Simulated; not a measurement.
# I3CeBi2, PBE: a self-consistent calculation at fixed positions

Program: an electronic-structure code (development build), plane waves with its own PAW datasets. The cell is disordered. It was generated, and needn't be a real material.

## Input

Lengths are in Å, energies in eV and positions fractional. Keys for the starting density, mixing and convergence are left out.

```yaml
crystal:
  lattice:
    - [5.983715, 0.951136, 0.104096]
    - [-0.834566, 6.5474, -1.11037]
    - [0.478167, 0.086542, 6.899128]
  atoms:
    - { symbol: I, position: [0.575479, 0.494364, 0.742247] }
    - { symbol: I, position: [0.036142, 0.172533, 0.771037] }
    - { symbol: I, position: [0.084314, 0.640543, 0.59337] }
    - { symbol: Ce, position: [0.582899, 0.94897, 0.451297] }
    - { symbol: Bi, position: [0.121961, 0.825221, 0.08771] }
    - { symbol: Bi, position: [0.332233, 0.349067, 0.166192] }
kpoints:
  mp_grid: { grid: [3, 3, 3], shift: [0.0, 0.5, 0.5] }
magnetization:
  spin_polarized: false
scf:
  occupations: { method: fermi_dirac }
  lower_state_search: "off"
hamiltonian:
  pseudopotentials: { kind: paw }
  xc: pbe
basis:
  ecutwfc: 420
```

## Result

- Free energy: -53907.1420 eV per cell, -8984.5237 eV per atom (its zero depends on the PAW datasets)
- Energy extrapolated to zero smearing: -53906.8979 eV per cell
- Valence electrons: 93
- k-points at the start of the run: 14
- Spin: not polarised

Electrons near each atom are the smooth valence density's integral over a sphere (radii in Å: I 1.40, Ce 1.40, Bi 1.40). The spheres may overlap, only waves up to 11 Å⁻¹ are summed, and the values aren't ionic charges.

| Atom | Electrons |
|---|---|
| I 1 | 15.05 |
| I 2 | 15.03 |
| I 3 | 15.01 |
| Ce 4 | 9.14 |
| Bi 5 | 12.65 |
| Bi 6 | 12.62 |

Long-wave Fourier components of the smooth valence density, as its integral over the cell times exp(-iG·r), in electrons:

| h k l | d, Å | Re | Im |
|---|---|---|---|
| 0 0 1 | 6.795 | -2.80 | 17.7 |
| 0 1 0 | 6.599 | -10.4 | 1.74 |
| 1 0 0 | 6.031 | 9.12 | -19.1 |
| 0 1 -1 | 5.180 | -2.13 | 2.80 |
| 1 0 1 | 4.735 | -7.72 | -0.06 |
| 1 1 0 | 4.549 | 12.0 | 9.53 |
| 0 1 1 | 4.386 | 7.33 | -19.1 |
| 1 -1 0 | 4.361 | 10.5 | -4.88 |
| 1 0 -1 | 4.316 | 12.8 | -18.9 |
| 1 -1 1 | 4.005 | 13.3 | -0.42 |
| 1 1 -1 | 3.859 | -6.77 | -19.0 |
| 1 1 1 | 3.706 | 32.2 | 8.10 |
| 1 -1 -1 | 3.407 | 18.2 | -12.1 |
| 0 0 2 | 3.398 | -13.5 | -21.0 |

This state isn't known to be the ground state.
